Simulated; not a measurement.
# Ba3Ca4S9, PBE: a self-consistent calculation at fixed positions

Program: an electronic-structure code (development build), plane waves with its own PAW datasets. The cell is a known structure type with other elements put in, then strained and with its atoms displaced. It was generated, and needn't be a real material.

## Input

Lengths are in Å, energies in eV and positions fractional. Keys for the starting density, mixing and convergence are left out.

```yaml
crystal:
  lattice:
    - [3.479359, 5.956363, -0.137998]
    - [-3.39798, 5.909379, -0.068454]
    - [-0.122664, -4.118995, 9.43054]
  atoms:
    - { symbol: Ba, position: [0.98546, 0.99011, 0.991557] }
    - { symbol: Ba, position: [0.164244, 0.157483, 0.488054] }
    - { symbol: Ba, position: [0.561694, 0.594657, 0.743616] }
    - { symbol: Ca, position: [0.436569, 0.427429, 0.271628] }
    - { symbol: Ca, position: [0.860908, 0.877106, 0.594158] }
    - { symbol: Ca, position: [0.719079, 0.749097, 0.212199] }
    - { symbol: Ca, position: [0.289837, 0.322735, 0.900079] }
    - { symbol: S, position: [0.152943, 0.035613, 0.750748] }
    - { symbol: S, position: [0.576902, 0.150198, 0.750163] }
    - { symbol: S, position: [0.01511, 0.592712, 0.746918] }
    - { symbol: S, position: [0.130012, 0.570798, 0.421093] }
    - { symbol: S, position: [0.720898, 0.133236, 0.408107] }
    - { symbol: S, position: [0.574808, 0.719952, 0.426589] }
    - { symbol: S, position: [0.044822, 0.438425, 0.092751] }
    - { symbol: S, position: [0.622451, 0.054097, 0.087654] }
    - { symbol: S, position: [0.416777, 0.608753, 0.070864] }
kpoints:
  mp_grid: { grid: [3, 3, 2], shift: [0.0, 0.5, 0.5] }
magnetization:
  spin_polarized: false
scf:
  occupations: { method: fermi_dirac }
  lower_state_search: "off"
hamiltonian:
  pseudopotentials: { kind: paw }
  xc: pbe
basis:
  ecutwfc: 420
```

## Result

- Free energy: -33255.0038 eV per cell, -2078.4377 eV per atom (its zero depends on the PAW datasets)
- Energy extrapolated to zero smearing: -33254.7421 eV per cell
- Valence electrons: 124
- k-points at the start of the run: 9
- Spin: not polarised

Electrons near each atom are the smooth valence density's integral over a sphere (radii in Å: Ba 1.40, Ca 1.40, S 1.32). The spheres may overlap, only waves up to 11 Å⁻¹ are summed, and the values aren't ionic charges.

| Atom | Electrons |
|---|---|
| Ba 1 | 7.47 |
| Ba 2 | 7.41 |
| Ba 3 | 7.35 |
| Ca 4 | 8.90 |
| Ca 5 | 8.93 |
| Ca 6 | 8.78 |
| Ca 7 | 9.05 |
| S 8 | 5.41 |
| S 9 | 5.40 |
| S 10 | 5.43 |
| S 11 | 5.28 |
| S 12 | 5.38 |
| S 13 | 5.38 |
| S 14 | 5.31 |
| S 15 | 5.38 |
| S 16 | 5.45 |

Long-wave Fourier components of the smooth valence density, as its integral over the cell times exp(-iG·r), in electrons:

| h k l | d, Å | Re | Im |
|---|---|---|---|
| 0 0 1 | 9.356 | 0.21 | 1.20 |
| 1 1 -1 | 5.843 | -1.35 | 1.70 |
| 1 0 0 | 5.810 | -3.41 | 1.29 |
| 0 1 0 | 5.787 | -2.26 | 1.98 |
| 1 0 -1 | 5.574 | -9.73 | -15.8 |
| 0 1 -1 | 5.451 | -8.70 | -14.2 |
| 1 1 0 | 5.396 | -6.41 | 17.1 |
| 0 0 2 | 4.678 | -2.39 | -0.48 |
| 1 1 -2 | 4.609 | 2.27 | -2.75 |
| 0 1 1 | 4.522 | -0.40 | 3.01 |
| 1 0 1 | 4.476 | 3.41 | 3.23 |
| 1 0 -2 | 4.167 | 2.61 | -2.06 |
| 0 1 -2 | 4.072 | 0.65 | 0.48 |
| 1 1 1 | 4.008 | 1.89 | 3.11 |

This state isn't known to be the ground state.
